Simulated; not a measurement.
# TiNa3F8, PBEsol +U: a self-consistent calculation at fixed positions

Program: an electronic-structure code (development build), plane waves with its own PAW datasets. The cell is a known structure type with other elements put in, at an estimated volume. It was generated, and needn't be a real material.

## Input

Lengths are in Å, energies in eV and positions fractional. Keys for the starting density, mixing and convergence are left out.

```yaml
crystal:
  lattice:
    - [0.0, 5.356296, 0.0]
    - [5.356296, 0.0, 0.0]
    - [2.678148, 2.678148, -5.339169]
  atoms:
    - { symbol: Ti, position: [0.0, 0.0, 0.0] }
    - { symbol: Na, position: [0.25, 0.75, 0.5] }
    - { symbol: Na, position: [0.75, 0.25, 0.5] }
    - { symbol: Na, position: [0.5, 0.5, 0.0] }
    - { symbol: F, position: [0.35021, 0.35021, 0.76618] }
    - { symbol: F, position: [0.35021, 0.88361, 0.76618] }
    - { symbol: F, position: [0.88361, 0.88361, 0.76618] }
    - { symbol: F, position: [0.88361, 0.35021, 0.76618] }
    - { symbol: F, position: [0.64979, 0.11639, 0.23382] }
    - { symbol: F, position: [0.64979, 0.64979, 0.23382] }
    - { symbol: F, position: [0.11639, 0.64979, 0.23382] }
    - { symbol: F, position: [0.11639, 0.11639, 0.23382] }
kpoints:
  mp_grid: { grid: [4, 4, 4], shift: [0.0, 0.0, 0.0] }
magnetization:
  spin_polarized: false
scf:
  occupations: { method: fermi_dirac }
  lower_state_search: "off"
hamiltonian:
  pseudopotentials: { kind: paw }
  xc: pbesol
  hubbard:
    projectors: all-electron-ortho-atomic
    sites: [{ species: Ti, l: d, u_eff: 1.96 }]
basis:
  ecutwfc: 420
```

## Result

- Free energy: -13312.7468 eV per cell, -1109.3956 eV per atom (its zero depends on the PAW datasets)
- Energy extrapolated to zero smearing: -13312.6227 eV per cell
- Valence electrons: 95
- k-points at the start of the run: 13
- Spin: not polarised

Electrons near each atom are the smooth valence density's integral over a sphere (radii in Å: Ti 1.40, Na 1.40, F 0.96). The spheres may overlap, only waves up to 11 Å⁻¹ are summed, and the values aren't ionic charges.

| Atom | Electrons |
|---|---|
| Ti 1 | 10.54 |
| Na 2 | 8.38 |
| Na 3 | 8.38 |
| Na 4 | 8.38 |
| F 5 | 6.62 |
| F 6 | 6.62 |
| F 7 | 6.62 |
| F 8 | 6.62 |
| F 9 | 6.62 |
| F 10 | 6.62 |
| F 11 | 6.62 |
| F 12 | 6.62 |

Eigenvalues of the Hubbard occupation matrices (for one spin):

- Ti 1 3d: 0.11 0.11 0.24 0.24 0.24

Long-wave Fourier components of the smooth valence density, as its integral over the cell times exp(-iG·r), in electrons:

| h k l | d, Å | Re | Im |
|---|---|---|---|
| 0 0 1 | 5.339 | 6.95 | 0.00 |
| 0 1 0 | 4.788 | 5.38 | 0.00 |
| 0 1 1 | 4.788 | 5.38 | 0.00 |
| 1 0 0 | 4.788 | 5.38 | 0.00 |
| 1 0 1 | 4.788 | 5.38 | 0.00 |
| 1 1 1 | 3.788 | 1.33 | 0.00 |
| 1 -1 0 | 3.788 | 1.33 | 0.00 |
| 1 1 0 | 3.089 | 27.4 | 0.00 |
| 1 1 2 | 3.089 | 27.4 | 0.00 |
| 1 -1 1 | 3.089 | 27.4 | 0.00 |
| 1 -1 -1 | 3.089 | 27.4 | 0.00 |
| 0 1 2 | 2.965 | -2.50 | 0.00 |
| 0 1 -1 | 2.965 | -2.50 | 0.00 |
| 1 0 2 | 2.965 | -2.50 | 0.00 |

This state isn't known to be the ground state.
